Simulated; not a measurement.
# Ta4F12, a composed functional: a self-consistent calculation at fixed positions

Program: an electronic-structure code (development build), plane waves with its own PAW datasets. The cell is a slab in vacuum. It was generated, and needn't be a real material.

## Input

Lengths are in Å, energies in eV and positions fractional. Keys for the starting density, mixing and convergence are left out.

```yaml
crystal:
  lattice:
    - [5.471102, 0.0, 0.0]
    - [-0.193693, 3.978598, 0.0]
    - [0.0, 0.0, 27.24899631]
  atoms:
    - { symbol: Ta, position: [0.346288, 0.956586, 0.37175029] }
    - { symbol: Ta, position: [0.853316, 0.896925, 0.46748902] }
    - { symbol: Ta, position: [0.309112, 0.835099, 0.57768832] }
    - { symbol: Ta, position: [0.783761, 0.792175, 0.68806191] }
    - { symbol: F, position: [0.346672, 0.476066, 0.36908743] }
    - { symbol: F, position: [0.853063, 0.412345, 0.48024462] }
    - { symbol: F, position: [0.353569, 0.319462, 0.58559539] }
    - { symbol: F, position: [0.810388, 0.28806, 0.68397168] }
    - { symbol: F, position: [0.630762, 0.97526, 0.3119381] }
    - { symbol: F, position: [0.090299, 0.958923, 0.42683764] }
    - { symbol: F, position: [0.589326, 0.853744, 0.53398473] }
    - { symbol: F, position: [0.063765, 0.835088, 0.64199203] }
    - { symbol: F, position: [0.1324, 0.977367, 0.3225762] }
    - { symbol: F, position: [0.596429, 0.927042, 0.42355984] }
    - { symbol: F, position: [0.073081, 0.834264, 0.52635456] }
    - { symbol: F, position: [0.530951, 0.81959, 0.63016059] }
kpoints:
  mp_grid: { grid: [4, 5, 1], shift: [0.5, 0.0, 0.0] }
magnetization:
  spin_polarized: false
scf:
  occupations: { method: fermi_dirac, width: 0.1489 }
  lower_state_search: "off"
hamiltonian:
  pseudopotentials: { kind: paw }
  xc: { exchange: r2scan, correlation: pbe }
efield:
  axis: 3
  dipole_correction: true
basis:
  ecutwfc: 500
```

## Result

- Free energy: -49485.2153 eV per cell, -3092.8260 eV per atom (its zero depends on the PAW datasets)
- Energy extrapolated to zero smearing: -49484.7747 eV per cell
- Valence electrons: 136
- k-points at the start of the run: 10
- Spin: not polarised

Electrons near each atom are the smooth valence density's integral over a sphere (radii in Å: Ta 1.40, F 0.96). The spheres may overlap, only waves up to 11 Å⁻¹ are summed, and the values aren't ionic charges.

| Atom | Electrons |
|---|---|
| Ta 1 | 11.91 |
| Ta 2 | 12.48 |
| Ta 3 | 11.95 |
| Ta 4 | 11.30 |
| F 5 | 6.85 |
| F 6 | 6.84 |
| F 7 | 6.84 |
| F 8 | 6.83 |
| F 9 | 6.64 |
| F 10 | 6.99 |
| F 11 | 6.81 |
| F 12 | 6.80 |
| F 13 | 6.80 |
| F 14 | 6.92 |
| F 15 | 6.88 |
| F 16 | 6.86 |

Long-wave Fourier components of the smooth valence density, as its integral over the cell times exp(-iG·r), in electrons:

| h k l | d, Å | Re | Im |
|---|---|---|---|
| 0 0 1 | 27.249 | -99.1 | 4.09 |
| 0 0 2 | 13.624 | 23.5 | -1.61 |
| 0 0 3 | 9.083 | 25.2 | -3.94 |
| 0 0 4 | 6.812 | -20.8 | 4.80 |
| 1 0 0 | 5.465 | -2.53 | 0.79 |
| 0 0 5 | 5.450 | -6.28 | -0.40 |
| 1 0 1 | 5.358 | -12.6 | 8.62 |
| 1 0 -1 | 5.358 | 15.2 | -2.56 |
| 1 0 2 | 5.072 | 10.4 | -6.63 |
| 1 0 -2 | 5.072 | -4.03 | -3.60 |
| 1 0 3 | 4.683 | 4.74 | -18.0 |
| 1 0 -3 | 4.683 | -27.2 | 2.89 |
| 0 0 6 | 4.542 | 15.0 | -2.84 |
| 1 0 4 | 4.263 | -13.5 | 48.3 |

This state isn't known to be the ground state.
